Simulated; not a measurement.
# ReTi, a composed functional: a self-consistent calculation at fixed positions

Program: an electronic-structure code (development build), plane waves with its own PAW datasets. The cell is a known structure type with other elements put in, then strained and with its atoms displaced. It was generated, and needn't be a real material.

## Input

Lengths are in Å, energies in eV and positions fractional. Keys for the starting density, mixing and convergence are left out.

```yaml
crystal:
  lattice:
    - [2.863145, -0.000299, -0.005034]
    - [-0.000299, 2.892898, -0.015081]
    - [-0.00593, -0.017767, 3.375356]
  atoms:
    - { symbol: Re, position: [0.016149, 0.034425, 0.988818] }
    - { symbol: Ti, position: [0.481743, 0.494712, 0.484809] }
kpoints:
  mp_grid: { grid: [4, 4, 4], shift: [0, 0, 0] }
magnetization:
  spin_polarized: false
scf:
  occupations: { method: fermi_dirac, width: 0.0651 }
hamiltonian:
  pseudopotentials: { kind: paw }
  xc: { preset: r2scan0, exx: 0.157 }
basis:
  ecutwfc: 500
```

## Result

The hybrid ran on the mesh above. Its free energy and density were then corrected to a 6×6×5 mesh, by adding the change that an r2SCAN run showed between the two meshes.

- Free energy: -13381.9722 eV per cell, -6690.9861 eV per atom (its zero depends on the PAW datasets)
- Valence electrons: 27
- k-points at the start of the run: 36
- Spin: not polarised

Electrons near each atom are the smooth valence density's integral over a sphere (radii in Å: Re 1.40, Ti 1.40). The spheres may overlap, only waves up to 11 Å⁻¹ are summed, and the values aren't ionic charges.

| Atom | Electrons |
|---|---|
| Re 1 | 14.04 |
| Ti 2 | 11.58 |

Long-wave Fourier components of the smooth valence density, as its integral over the cell times exp(-iG·r), in electrons:

| h k l | d, Å | Re | Im |
|---|---|---|---|
| 0 0 1 | 3.375 | 1.33 | -0.11 |
| 0 1 0 | 2.893 | 0.66 | -1.97 |
| 1 0 0 | 2.863 | 0.82 | -1.62 |
| 0 1 -1 | 2.208 | 10.5 | -1.86 |
| 1 0 -1 | 2.187 | 10.5 | -0.80 |
| 0 1 1 | 2.185 | 10.5 | -0.09 |
| 1 0 1 | 2.180 | 10.4 | 0.94 |
| 1 -1 0 | 2.035 | 9.52 | 0.93 |
| 1 1 0 | 2.035 | 9.26 | -0.75 |
| 1 1 -1 | 1.750 | -0.80 | -1.48 |
| 1 -1 1 | 1.747 | -0.55 | -0.07 |
| 1 -1 -1 | 1.739 | -0.57 | 0.20 |
| 1 1 1 | 1.735 | -0.56 | -1.73 |
| 0 0 2 | 1.688 | 6.60 | 1.12 |

This state isn't known to be the ground state.
